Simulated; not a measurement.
# BaAg2S2, PBE: a self-consistent calculation at fixed positions

Program: an electronic-structure code (development build), plane waves with its own PAW datasets. The cell is disordered. It was generated, and needn't be a real material.

## Input

Lengths are in Å, energies in eV and positions fractional. Keys for the starting density, mixing and convergence are left out.

```yaml
crystal:
  lattice:
    - [4.670663, 0.220713, -0.377777]
    - [0.006178, 4.594281, 1.09989]
    - [0.911697, -0.065994, 5.58519]
  atoms:
    - { symbol: Ba, position: [0.022446, 0.767378, 0.018325] }
    - { symbol: Ag, position: [0.49051, 0.087128, 0.276587] }
    - { symbol: Ag, position: [0.241127, 0.480477, 0.556109] }
    - { symbol: S, position: [0.972133, 0.02983, 0.4817] }
    - { symbol: S, position: [0.726765, 0.30996, 0.738974] }
kpoints:
  mp_grid: { grid: [4, 4, 3], shift: [0.0, 0.0, 0.5] }
magnetization:
  spin_polarized: false
scf:
  occupations: { method: fermi_dirac }
  lower_state_search: "off"
hamiltonian:
  pseudopotentials: { kind: paw }
  xc: pbe
basis:
  ecutwfc: 420
```

## Result

- Free energy: -22936.4631 eV per cell, -4587.2926 eV per atom (its zero depends on the PAW datasets)
- Energy extrapolated to zero smearing: -22936.4517 eV per cell
- Valence electrons: 60
- k-points at the start of the run: 26
- Spin: not polarised

Electrons near each atom are the smooth valence density's integral over a sphere (radii in Å: Ba 1.40, Ag 1.40, S 1.32). The spheres may overlap, only waves up to 11 Å⁻¹ are summed, and the values aren't ionic charges.

| Atom | Electrons |
|---|---|
| Ba 1 | 7.39 |
| Ag 2 | 18.01 |
| Ag 3 | 18.05 |
| S 4 | 5.34 |
| S 5 | 5.27 |

Long-wave Fourier components of the smooth valence density, as the integral over the cell of the density times exp(-iG·r), in electrons:

| h k l | d, Å | Re | Im |
|---|---|---|---|
| 0 0 1 | 5.507 | -16.6 | -7.24 |
| 1 0 0 | 4.676 | -5.33 | -12.6 |
| 0 1 0 | 4.609 | 1.11 | -8.91 |
| 0 1 1 | 3.986 | 5.75 | -10.7 |
| 1 0 1 | 3.706 | 3.41 | 25.2 |
| 1 0 -1 | 3.438 | 2.00 | -0.75 |
| 1 1 0 | 3.301 | -7.26 | 22.8 |
| 1 -1 0 | 3.265 | -10.0 | 1.27 |
| 0 1 -1 | 3.208 | 11.3 | 24.2 |
| 1 1 1 | 3.135 | 4.66 | 3.48 |
| 1 -1 -1 | 2.941 | 8.81 | -22.5 |
| 0 0 2 | 2.753 | 0.49 | -4.18 |
| 1 -1 1 | 2.692 | -10.8 | -5.48 |
| 0 1 2 | 2.628 | -13.4 | 19.4 |

This state isn't known to be the ground state.
